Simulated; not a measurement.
# CsTa3O10Ca2, a composed functional: a self-consistent calculation at fixed positions

Program: an electronic-structure code (development build), plane waves with its own PAW datasets. The cell is disordered. It was generated, and needn't be a real material.

## Input

Lengths are in Å, energies in eV and positions fractional. Keys for the starting density, mixing and convergence are left out.

```yaml
crystal:
  lattice:
    - [7.148063, 0.647435, -0.146339]
    - [0.672801, 6.357747, 1.3761]
    - [-0.213411, 1.209702, 5.868476]
  atoms:
    - { symbol: Cs, position: [0.959736, 0.774206, 0.989015] }
    - { symbol: Ta, position: [0.769747, 0.271314, 0.270878] }
    - { symbol: Ta, position: [0.39012, 0.359944, 0.464613] }
    - { symbol: Ta, position: [0.415486, 0.892179, 0.890241] }
    - { symbol: O, position: [0.031122, 0.903435, 0.420491] }
    - { symbol: O, position: [0.155042, 0.069155, 0.196598] }
    - { symbol: O, position: [0.643144, 0.025394, 0.616039] }
    - { symbol: O, position: [0.202733, 0.027203, 0.511639] }
    - { symbol: O, position: [0.081685, 0.233001, 0.656636] }
    - { symbol: O, position: [0.901775, 0.388944, 0.889033] }
    - { symbol: O, position: [0.695766, 0.184999, 0.929286] }
    - { symbol: O, position: [0.404588, 0.999163, 0.229187] }
    - { symbol: Ca, position: [0.385486, 0.411151, 0.941481] }
    - { symbol: Ca, position: [0.663827, 0.673056, 0.468529] }
    - { symbol: O, position: [0.83919, 0.263615, 0.6934] }
    - { symbol: O, position: [0.087097, 0.311849, 0.342436] }
kpoints:
  mp_grid: { grid: [3, 3, 4], shift: [0.0, 0.5, 0.0] }
magnetization:
  spin_polarized: false
scf:
  occupations: { method: cold, width: 0.1028 }
  lower_state_search: "off"
hamiltonian:
  pseudopotentials: { kind: paw }
  xc: { exchange: b88, correlation: pbe }
basis:
  ecutwfc: 420
```

## Result

- Free energy: -44897.7054 eV per cell, -2806.1066 eV per atom (its zero depends on the PAW datasets)
- Energy extrapolated to zero smearing: -44897.7025 eV per cell
- Valence electrons: 128
- k-points at the start of the run: 19
- Spin: not polarised

Electrons near each atom are the smooth valence density's integral over a sphere (radii in Å: Cs 1.40, Ta 1.40, O 0.95, Ca 1.40). The spheres may overlap, only waves up to 11 Å⁻¹ are summed, and the values aren't ionic charges.

| Atom | Electrons |
|---|---|
| Cs 1 | 6.75 |
| Ta 2 | 10.69 |
| Ta 3 | 10.88 |
| Ta 4 | 10.72 |
| O 5 | 5.40 |
| O 6 | 5.34 |
| O 7 | 5.50 |
| O 8 | 5.43 |
| O 9 | 5.38 |
| O 10 | 5.41 |
| O 11 | 5.46 |
| O 12 | 5.46 |
| Ca 13 | 8.60 |
| Ca 14 | 8.44 |
| O 15 | 5.42 |
| O 16 | 5.48 |

Long-wave Fourier components of the smooth valence density, as its integral over the cell times exp(-iG·r), in electrons:

| h k l | d, Å | Re | Im |
|---|---|---|---|
| 1 0 0 | 7.000 | -3.40 | -0.38 |
| 0 1 0 | 5.853 | 12.2 | -28.3 |
| 0 0 1 | 5.457 | -7.95 | -2.22 |
| 0 1 1 | 5.204 | -3.86 | 5.26 |
| 1 1 0 | 5.069 | 3.54 | -14.7 |
| 1 0 -1 | 4.587 | 1.64 | 4.48 |
| 1 1 1 | 4.339 | 0.31 | 1.79 |
| 1 -1 0 | 4.073 | -1.57 | -1.55 |
| 1 0 1 | 4.067 | -7.96 | -2.46 |
| 1 -1 -1 | 4.031 | -10.5 | 6.92 |
| 2 0 0 | 3.500 | -0.46 | 7.05 |
| 0 1 -1 | 3.359 | -1.22 | 6.17 |
| 2 1 0 | 3.344 | 3.70 | -1.73 |
| 1 1 -1 | 3.299 | 4.94 | 6.47 |

This state isn't known to be the ground state.
